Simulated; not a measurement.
# Pb4Mg4Ba2, a composed functional: a self-consistent calculation at fixed positions

Program: an electronic-structure code (development build), plane waves with its own PAW datasets. The cell is strained, with displaced atoms. It was generated, and needn't be a real material.

## Input

Lengths are in Å, energies in eV and positions fractional. Keys for the starting density, mixing and convergence are left out.

```yaml
crystal:
  lattice:
    - [5.011576, -0.002892, -0.008041]
    - [-0.002892, 4.984941, -0.033723]
    - [-0.019476, -0.081678, 12.177348]
  atoms:
    - { symbol: Pb, position: [0.982177, 0.490327, 0.868326] }
    - { symbol: Pb, position: [0.492255, 0.008506, 0.1287] }
    - { symbol: Mg, position: [0.033132, 0.006095, 0.997145] }
    - { symbol: Mg, position: [0.51554, 0.483132, 0.9972] }
    - { symbol: Mg, position: [0.996827, 0.49009, 0.634911] }
    - { symbol: Mg, position: [0.520283, 0.008744, 0.363554] }
    - { symbol: Ba, position: [0.977744, 0.523646, 0.262678] }
    - { symbol: Ba, position: [0.512367, 0.016432, 0.750063] }
    - { symbol: Pb, position: [0.988269, 0.992348, 0.505646] }
    - { symbol: Pb, position: [0.513747, 0.499254, 0.506274] }
kpoints:
  mp_grid: { grid: [2, 2, 1], shift: [0, 0, 0] }
magnetization:
  spin_polarized: false
scf:
  occupations: { method: gaussian, width: 0.0489 }
hamiltonian:
  pseudopotentials: { kind: paw }
  xc:
    exchange: pbe
    correlation: pbe
    exx: { coeff: 0.422, omega: 0.195 }
basis:
  ecutwfc: 420
```

## Result

The hybrid ran on the mesh above. Its free energy and density were then corrected to a 4×4×2 mesh, by adding the change that a PBE run showed between the two meshes.

- Free energy: -67267.7373 eV per cell, -6726.7737 eV per atom (its zero depends on the PAW datasets)
- Valence electrons: 116
- k-points at the start of the run: 4
- Spin: not polarised

Electrons near each atom are the smooth valence density's integral over a sphere (radii in Å: Pb 1.40, Mg 1.40, Ba 1.40). The spheres may overlap, only waves up to 11 Å⁻¹ are summed, and the values aren't ionic charges.

| Atom | Electrons |
|---|---|
| Pb 1 | 12.23 |
| Pb 2 | 12.21 |
| Mg 3 | 8.85 |
| Mg 4 | 8.85 |
| Mg 5 | 8.95 |
| Mg 6 | 8.90 |
| Ba 7 | 7.32 |
| Ba 8 | 7.32 |
| Pb 9 | 12.10 |
| Pb 10 | 12.11 |

Long-wave Fourier components of the smooth valence density, as its integral over the cell times exp(-iG·r), in electrons:

| h k l | d, Å | Re | Im |
|---|---|---|---|
| 0 0 1 | 12.177 | -2.51 | 1.49 |
| 0 0 2 | 6.088 | 22.8 | -0.03 |
| 1 0 0 | 5.012 | -0.12 | 4.20 |
| 0 1 0 | 4.985 | 0.02 | -2.70 |
| 1 0 -1 | 4.640 | -0.68 | -19.1 |
| 0 1 -1 | 4.635 | -0.87 | 14.4 |
| 1 0 1 | 4.629 | -1.20 | 13.0 |
| 0 1 1 | 4.591 | 2.36 | -18.2 |
| 0 0 3 | 4.059 | -4.00 | 2.63 |
| 0 1 -2 | 3.883 | 0.17 | 3.47 |
| 1 0 -2 | 3.875 | 2.12 | -4.92 |
| 1 0 2 | 3.863 | -2.50 | 3.62 |
| 0 1 2 | 3.832 | 0.07 | -4.81 |
| 1 -1 0 | 3.536 | -8.84 | -5.21 |

This state isn't known to be the ground state.
